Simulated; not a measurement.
# O2NaCu, PBE: a self-consistent calculation at fixed positions

Program: an electronic-structure code (development build), plane waves with its own PAW datasets. The cell is strained, with displaced atoms. It was generated, and needn't be a real material.

## Input

Lengths are in Å, energies in eV and positions fractional. Keys for the starting density, mixing and convergence are left out.

```yaml
crystal:
  lattice:
    - [2.716453, -0.009092, 0.012196]
    - [1.340514, 5.188848, 0.014606]
    - [1.370974, -0.03262, 3.142986]
  atoms:
    - { symbol: O, position: [0.467131, 0.229564, 0.908475] }
    - { symbol: O, position: [0.579323, 0.771104, 0.090209] }
    - { symbol: Na, position: [0.020354, 0.499252, 0.493435] }
    - { symbol: Cu, position: [0.00121, 0.00676, 0.003684], spin: 1, spin_axis: [1.0, 0.0, 0.0] }
kpoints:
  mp_grid: { grid: [7, 4, 6], shift: [0.0, 0.0, 0.0] }
magnetization:
  noncollinear: true
  spin_orbit: false
  spin_spiral: { q: [0.0, 0.0, 0.0] }
scf:
  occupations: { method: cold, width: 0.1328 }
hamiltonian:
  pseudopotentials: { kind: paw }
  xc: pbe
basis:
  ecutwfc: 420
```

## Result

- Free energy: -9245.3187 eV per cell, -2311.3297 eV per atom (its zero depends on the PAW datasets)
- Energy extrapolated to zero smearing: -9245.3187 eV per cell
- Valence electrons: 40
- k-points at the start of the run: 86
- Spin: spinor wavefunctions, with every site's spin moment under 0.01 μB

Electrons near each atom are the smooth valence density's integral over a sphere (radii in Å: O 0.95, Na 1.40, Cu 1.40). The spheres may overlap, only waves up to 11 Å⁻¹ are summed, and the values aren't ionic charges.

| Atom | Electrons |
|---|---|
| O 1 | 5.69 |
| O 2 | 5.65 |
| Na 3 | 8.52 |
| Cu 4 | 19.92 |

Long-wave Fourier components of the smooth valence density, as its integral over the cell times exp(-iG·r), in electrons:

| h k l | d, Å | Re | Im |
|---|---|---|---|
| 0 1 0 | 5.193 | 10.5 | -0.75 |
| 0 0 1 | 3.137 | 15.5 | -0.58 |
| 0 1 -1 | 2.694 | 16.4 | -0.48 |
| 0 1 1 | 2.676 | 25.1 | -0.60 |
| 0 2 0 | 2.597 | 11.8 | -1.05 |
| 1 0 1 | 2.436 | 2.36 | 0.77 |
| 1 1 1 | 2.426 | 12.4 | -0.49 |
| 1 0 0 | 2.419 | 11.9 | 0.17 |
| 1 1 0 | 2.415 | 3.43 | 0.62 |
| 1 -1 1 | 2.036 | 21.3 | -0.99 |
| 1 -1 0 | 2.022 | 7.47 | 0.90 |
| 1 2 1 | 2.018 | 8.30 | -1.25 |
| 1 2 0 | 2.016 | 21.7 | -2.45 |
| 0 2 -1 | 2.007 | 0.30 | -0.48 |

This state isn't known to be the ground state.
